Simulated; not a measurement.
# Tl2Ni2Gd3NIn, PBE: a self-consistent calculation at fixed positions

Program: an electronic-structure code (development build), plane waves with its own PAW datasets. The cell is a stack of two films. It was generated, and needn't be a real material.

## Input

Lengths are in Å, energies in eV and positions fractional. Keys for the starting density, mixing and convergence are left out.

```yaml
crystal:
  lattice:
    - [5.055848, 0.020023, 0.005348]
    - [-0.017888, -4.540119, -0.003864]
    - [0.009542, 0.007717, 8.95592]
  atoms:
    - { symbol: Tl, position: [0.978395, 0.33297, 0.070353] }
    - { symbol: Tl, position: [0.460169, 0.856968, 0.209891] }
    - { symbol: Ni, position: [0.703346, 0.332255, 0.34295] }
    - { symbol: Ni, position: [0.226408, 0.360639, 0.353186] }
    - { symbol: Gd, position: [0.456698, 0.108184, 0.821293] }
    - { symbol: Gd, position: [0.465355, 0.597415, 0.565932] }
    - { symbol: Gd, position: [0.970569, 0.091766, 0.552607] }
    - { symbol: "N", position: [0.473819, 0.108797, 0.56839] }
    - { symbol: In, position: [0.979196, 0.598475, 0.828198] }
kpoints:
  mp_grid: { grid: [4, 4, 2], shift: [0.0, 0.0, 0.5] }
magnetization:
  spin_polarized: false
scf:
  occupations: { method: fermi_dirac, width: 0.0756 }
  lower_state_search: "off"
hamiltonian:
  pseudopotentials: { kind: paw }
  xc: pbe
basis:
  ecutwfc: 420
```

## Result

- Free energy: -68525.7910 eV per cell, -7613.9768 eV per atom (its zero depends on the PAW datasets)
- Energy extrapolated to zero smearing: -68524.9915 eV per cell
- Valence electrons: 134
- k-points at the start of the run: 16
- Spin: not polarised

Electrons near each atom are the smooth valence density's integral over a sphere (radii in Å: Tl 1.40, Ni 1.38, Gd 1.40, N 1.02, In 1.40). The spheres may overlap, only waves up to 11 Å⁻¹ are summed, and the values aren't ionic charges.

| Atom | Electrons |
|---|---|
| Tl 1 | 11.37 |
| Tl 2 | 11.24 |
| Ni 3 | 17.59 |
| Ni 4 | 17.66 |
| Gd 5 | 15.94 |
| Gd 6 | 16.23 |
| Gd 7 | 16.05 |
| N 8 | 4.83 |
| In 9 | 11.65 |

Long-wave Fourier components of the smooth valence density, as its integral over the cell times exp(-iG·r), in electrons:

| h k l | d, Å | Re | Im |
|---|---|---|---|
| 0 0 1 | 8.956 | -28.8 | -5.21 |
| 1 0 0 | 5.056 | -9.80 | -5.36 |
| 0 1 0 | 4.540 | -10.7 | -31.8 |
| 0 0 2 | 4.478 | -4.05 | 14.8 |
| 1 0 1 | 4.407 | 10.9 | 2.50 |
| 1 0 -1 | 4.399 | 8.31 | 0.82 |
| 0 1 -1 | 4.052 | 18.9 | -3.03 |
| 0 1 1 | 4.047 | -9.31 | 24.1 |
| 1 -1 0 | 3.391 | -10.4 | 9.84 |
| 1 1 0 | 3.365 | -4.16 | -8.46 |
| 1 0 2 | 3.356 | 15.1 | 0.12 |
| 1 0 -2 | 3.349 | 12.3 | 3.27 |
| 0 1 -2 | 3.191 | -20.3 | 12.7 |
| 0 1 2 | 3.185 | 20.2 | -16.0 |

This state isn't known to be the ground state.
